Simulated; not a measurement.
# Cd2As2Ca, a composed functional: a self-consistent calculation at fixed positions

Program: an electronic-structure code (development build), plane waves with its own PAW datasets. The cell is a known structure type with other elements put in, then strained and with its atoms displaced. It was generated, and needn't be a real material.

## Input

Lengths are in Å, energies in eV and positions fractional. Keys for the starting density, mixing and convergence are left out.

```yaml
crystal:
  lattice:
    - [2.206407, 3.819544, -0.107209]
    - [-2.326524, 3.888893, -0.08022]
    - [-0.044104, -0.176831, 7.457319]
  atoms:
    - { symbol: Cd, position: [0.313974, 0.310853, 0.619752] }
    - { symbol: Cd, position: [0.684287, 0.673929, 0.379976] }
    - { symbol: As, position: [0.365054, 0.295617, 0.247803] }
    - { symbol: As, position: [0.629831, 0.658499, 0.780937] }
    - { symbol: Ca, position: [0.010376, 0.938895, 0.036433] }
kpoints:
  mp_grid: { grid: [5, 5, 3], shift: [0.5, 0.5, 0.5] }
magnetization:
  spin_polarized: false
scf:
  occupations: { method: gaussian, width: 0.0153 }
  lower_state_search: "off"
hamiltonian:
  pseudopotentials: { kind: paw }
  xc:
    exchange: { pbe: { weight: 1.0, kappa: 0.813, mu: 0.2322 } }
    correlation: pbe
basis:
  ecutwfc: 420
```

## Result

- Free energy: -28077.3586 eV per cell, -5615.4717 eV per atom (its zero depends on the PAW datasets)
- Energy extrapolated to zero smearing: -28077.3586 eV per cell
- Valence electrons: 80
- k-points at the start of the run: 38
- Spin: not polarised

Electrons near each atom are the smooth valence density's integral over a sphere (radii in Å: Cd 1.40, As 1.40, Ca 1.40). The spheres may overlap, only waves up to 11 Å⁻¹ are summed, and the values aren't ionic charges.

| Atom | Electrons |
|---|---|
| Cd 1 | 18.68 |
| Cd 2 | 18.70 |
| As 3 | 14.10 |
| As 4 | 13.97 |
| Ca 5 | 8.38 |

Long-wave Fourier components of the smooth valence density, as its integral over the cell times exp(-iG·r), in electrons:

| h k l | d, Å | Re | Im |
|---|---|---|---|
| 0 0 1 | 7.450 | -15.6 | -2.20 |
| 0 1 0 | 3.959 | -16.5 | 0.49 |
| 1 0 0 | 3.853 | -21.3 | -0.77 |
| 1 1 0 | 3.849 | -23.3 | -0.45 |
| 0 0 2 | 3.725 | -14.3 | 1.11 |
| 0 1 -1 | 3.516 | 14.4 | 7.61 |
| 1 1 -1 | 3.489 | 14.1 | -0.45 |
| 0 1 1 | 3.477 | 12.4 | 1.18 |
| 1 0 -1 | 3.472 | 10.7 | 2.50 |
| 1 0 1 | 3.374 | 14.9 | -0.30 |
| 1 1 1 | 3.355 | 24.3 | 1.85 |
| 1 1 -2 | 2.744 | -12.7 | 3.84 |
| 0 1 -2 | 2.732 | 36.2 | 8.48 |
| 1 0 -2 | 2.726 | 42.1 | 5.05 |

This state isn't known to be the ground state.
